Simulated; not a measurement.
# Te4Rh6, PBE: a self-consistent calculation at fixed positions

Program: an electronic-structure code (development build), plane waves with its own PAW datasets. The cell matches entry 2310516 of the Crystallography Open Database, at 1.002 times its volume per atom.

## Input

Lengths are in Å, energies in eV and positions fractional. Keys for the starting density, mixing and convergence are left out.

```yaml
crystal:
  lattice:
    - [-7.698155, 0.0, 0.0]
    - [0.0, 0.0, 3.698997]
    - [0.0, 6.226361, 1.849498]
  atoms:
    - { symbol: Te, position: [0.75, 0.254, 0.492] }
    - { symbol: Te, position: [0.25, 0.746, 0.508] }
    - { symbol: Rh, position: [0.9392, 0.6602, 0.6796] }
    - { symbol: Rh, position: [0.0608, 0.3398, 0.3204] }
    - { symbol: Rh, position: [0.4392, 0.3398, 0.3204] }
    - { symbol: Rh, position: [0.5608, 0.6602, 0.6796] }
    - { symbol: Te, position: [0.0, 0.0, 0.0] }
    - { symbol: Te, position: [0.5, 0.0, 0.0] }
    - { symbol: Rh, position: [0.75, 0.4663, 0.0674] }
    - { symbol: Rh, position: [0.25, 0.5337, 0.9326] }
kpoints:
  mp_grid: { grid: [3, 5, 3], shift: [0.0, 0.5, 0.0] }
magnetization:
  spin_polarized: false
scf:
  occupations: { method: fermi_dirac }
  lower_state_search: "off"
hamiltonian:
  pseudopotentials: { kind: paw }
  xc: pbe
basis:
  ecutwfc: 420
```

## Result

- Free energy: -66339.5244 eV per cell, -6633.9524 eV per atom (its zero depends on the PAW datasets)
- Energy extrapolated to zero smearing: -66339.4188 eV per cell
- Valence electrons: 166
- k-points at the start of the run: 16
- Spin: not polarised

Electrons near each atom are the smooth valence density's integral over a sphere (radii in Å: Te 1.40, Rh 1.40). The spheres may overlap, only waves up to 11 Å⁻¹ are summed, and the values aren't ionic charges.

| Atom | Electrons |
|---|---|
| Te 1 | 14.37 |
| Te 2 | 14.37 |
| Rh 3 | 16.42 |
| Rh 4 | 16.42 |
| Rh 5 | 16.42 |
| Rh 6 | 16.42 |
| Te 7 | 14.25 |
| Te 8 | 14.25 |
| Rh 9 | 16.42 |
| Rh 10 | 16.42 |

Long-wave Fourier components of the smooth valence density, as its integral over the cell times exp(-iG·r), in electrons:

| h k l | d, Å | Re | Im |
|---|---|---|---|
| 0 0 1 | 6.226 | 1.74 | 0.00 |
| 1 0 1 | 4.841 | -6.16 | 0.00 |
| 1 0 -1 | 4.841 | 6.16 | 0.00 |
| 2 0 0 | 3.849 | 11.3 | 0.00 |
| 0 1 0 | 3.546 | -28.9 | 0.00 |
| 0 1 1 | 3.546 | -28.9 | 0.00 |
| 2 0 1 | 3.274 | 4.78 | 0.00 |
| 2 0 -1 | 3.274 | 4.78 | 0.00 |
| 1 1 0 | 3.221 | 10.2 | 0.00 |
| 1 1 1 | 3.221 | -10.2 | 0.00 |
| 1 -1 0 | 3.221 | -10.2 | 0.00 |
| 1 -1 -1 | 3.221 | 10.2 | 0.00 |
| 0 0 2 | 3.113 | 24.9 | 0.00 |
| 1 0 2 | 2.886 | 25.7 | 0.00 |

This state isn't known to be the ground state.
